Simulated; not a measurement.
# BSi2Ir6, PBE: a self-consistent calculation at fixed positions

Program: an electronic-structure code (development build), plane waves with its own PAW datasets. The cell is a known structure type with other elements put in, at an estimated volume. It was generated, and needn't be a real material.

## Input

Lengths are in Å, energies in eV and positions fractional. Keys for the starting density, mixing and convergence are left out.

```yaml
crystal:
  lattice:
    - [6.576821, 0.0, 0.0]
    - [-3.28841, 5.695699, 0.0]
    - [0.0, 0.0, 3.118738]
  atoms:
    - { symbol: B, position: [0.0, 0.0, 0.5] }
    - { symbol: Si, position: [0.3333, 0.6667, 0.0] }
    - { symbol: Si, position: [0.6667, 0.3333, 0.0] }
    - { symbol: Ir, position: [0.608, 0.0, 0.5] }
    - { symbol: Ir, position: [0.392, 0.392, 0.5] }
    - { symbol: Ir, position: [0.0, 0.608, 0.5] }
    - { symbol: Ir, position: [0.247, 0.0, 0.0] }
    - { symbol: Ir, position: [0.753, 0.753, 0.0] }
    - { symbol: Ir, position: [0.0, 0.247, 0.0] }
kpoints:
  mp_grid: { grid: [3, 3, 6], shift: [0.0, 0.0, 0.5] }
magnetization:
  spin_polarized: false
scf:
  occupations: { method: gaussian, width: 0.2836 }
  lower_state_search: "off"
hamiltonian:
  pseudopotentials: { kind: paw }
  xc: pbe
basis:
  ecutwfc: 420
```

## Result

- Free energy: -73039.8967 eV per cell, -8115.5441 eV per atom (its zero depends on the PAW datasets)
- Energy extrapolated to zero smearing: -73039.7124 eV per cell
- Valence electrons: 113
- k-points at the start of the run: 12
- Spin: not polarised

Electrons near each atom are the smooth valence density's integral over a sphere (radii in Å: B 1.15, Si 1.40, Ir 1.40). The spheres may overlap, only waves up to 11 Å⁻¹ are summed, and the values aren't ionic charges.

| Atom | Electrons |
|---|---|
| B 1 | 3.11 |
| Si 2 | 4.02 |
| Si 3 | 4.02 |
| Ir 4 | 16.20 |
| Ir 5 | 16.19 |
| Ir 6 | 16.20 |
| Ir 7 | 16.29 |
| Ir 8 | 16.29 |
| Ir 9 | 16.29 |

Long-wave Fourier components of the smooth valence density, as its integral over the cell times exp(-iG·r), in electrons:

| h k l | d, Å | Re | Im |
|---|---|---|---|
| 0 1 0 | 5.696 | 6.53 | 0.00 |
| 1 0 0 | 5.696 | 6.53 | 0.00 |
| 1 -1 0 | 5.696 | 6.52 | 0.00 |
| 1 1 0 | 3.288 | -20.8 | 2.93 |
| 1 -2 0 | 3.288 | -20.8 | 2.93 |
| 2 -1 0 | 3.288 | -20.8 | -2.93 |
| 0 0 1 | 3.119 | 0.74 | 0.00 |
| 0 2 0 | 2.848 | 4.31 | 0.00 |
| 2 0 0 | 2.848 | 4.31 | 0.00 |
| 2 -2 0 | 2.848 | 4.32 | 0.00 |
| 0 1 1 | 2.736 | 12.5 | 0.00 |
| 0 1 -1 | 2.736 | 12.5 | 0.00 |
| 1 0 1 | 2.736 | 12.5 | 0.00 |
| 1 0 -1 | 2.736 | 12.5 | 0.00 |

This state isn't known to be the ground state.
